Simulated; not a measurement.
# CdHgO2, r2SCAN0: a self-consistent calculation at fixed positions

Program: an electronic-structure code (development build), plane waves with its own PAW datasets. The cell matches entry 2002689 of the Crystallography Open Database, at 1.040 times its volume per atom.

## Input

Lengths are in Å, energies in eV and positions fractional. Keys for the starting density, mixing and convergence are left out.

```yaml
crystal:
  lattice:
    - [3.005321, 1.748587, 0.0]
    - [3.005321, -1.748587, 0.0]
    - [0.130901, 0.0, -5.951458]
  atoms:
    - { symbol: Cd, position: [0.0, 0.0, 0.0] }
    - { symbol: Hg, position: [0.5, 0.5, 0.5] }
    - { symbol: O, position: [0.3343, 0.3343, 0.2067] }
    - { symbol: O, position: [0.6657, 0.6657, 0.7933] }
kpoints:
  mp_grid: { grid: [4, 4, 2], shift: [0, 0, 0] }
magnetization:
  spin_polarized: false
scf:
  occupations: { method: gaussian, width: 0.0376 }
hamiltonian:
  pseudopotentials: { kind: paw }
  xc: r2scan0
basis:
  ecutwfc: 500
```

## Result

The hybrid ran on the mesh above. Its free energy and density were then corrected to a 6×6×3 mesh, by adding the change that an r2SCAN run showed between the two meshes.

- Free energy: -23227.2003 eV per cell, -5806.8001 eV per atom (its zero depends on the PAW datasets)
- Valence electrons: 52
- k-points at the start of the run: 14
- Spin: not polarised

Electrons near each atom are the smooth valence density's integral over a sphere (radii in Å: Cd 1.40, Hg 1.40, O 0.95). The spheres may overlap, only waves up to 11 Å⁻¹ are summed, and the values aren't ionic charges.

| Atom | Electrons |
|---|---|
| Cd 1 | 18.58 |
| Hg 2 | 18.69 |
| O 3 | 5.64 |
| O 4 | 5.64 |

Long-wave Fourier components of the smooth valence density, as its integral over the cell times exp(-iG·r), in electrons:

| h k l | d, Å | Re | Im |
|---|---|---|---|
| 0 0 1 | 5.952 | 3.39 | 0.00 |
| 0 1 0 | 3.023 | -3.59 | 0.00 |
| 1 0 0 | 3.023 | -3.59 | 0.00 |
| 1 1 0 | 3.005 | 21.5 | 0.00 |
| 0 0 2 | 2.976 | 18.0 | 0.00 |
| 0 1 1 | 2.707 | 15.8 | 0.00 |
| 1 0 1 | 2.707 | 15.8 | 0.00 |
| 1 1 1 | 2.706 | 7.09 | 0.00 |
| 0 1 -1 | 2.683 | 29.5 | 0.00 |
| 1 0 -1 | 2.683 | 29.5 | 0.00 |
| 1 1 -1 | 2.659 | -6.73 | 0.00 |
| 1 1 2 | 2.138 | 24.8 | 0.00 |
| 0 1 2 | 2.132 | 1.28 | 0.00 |
| 1 0 2 | 2.132 | 1.28 | 0.00 |

This state isn't known to be the ground state.
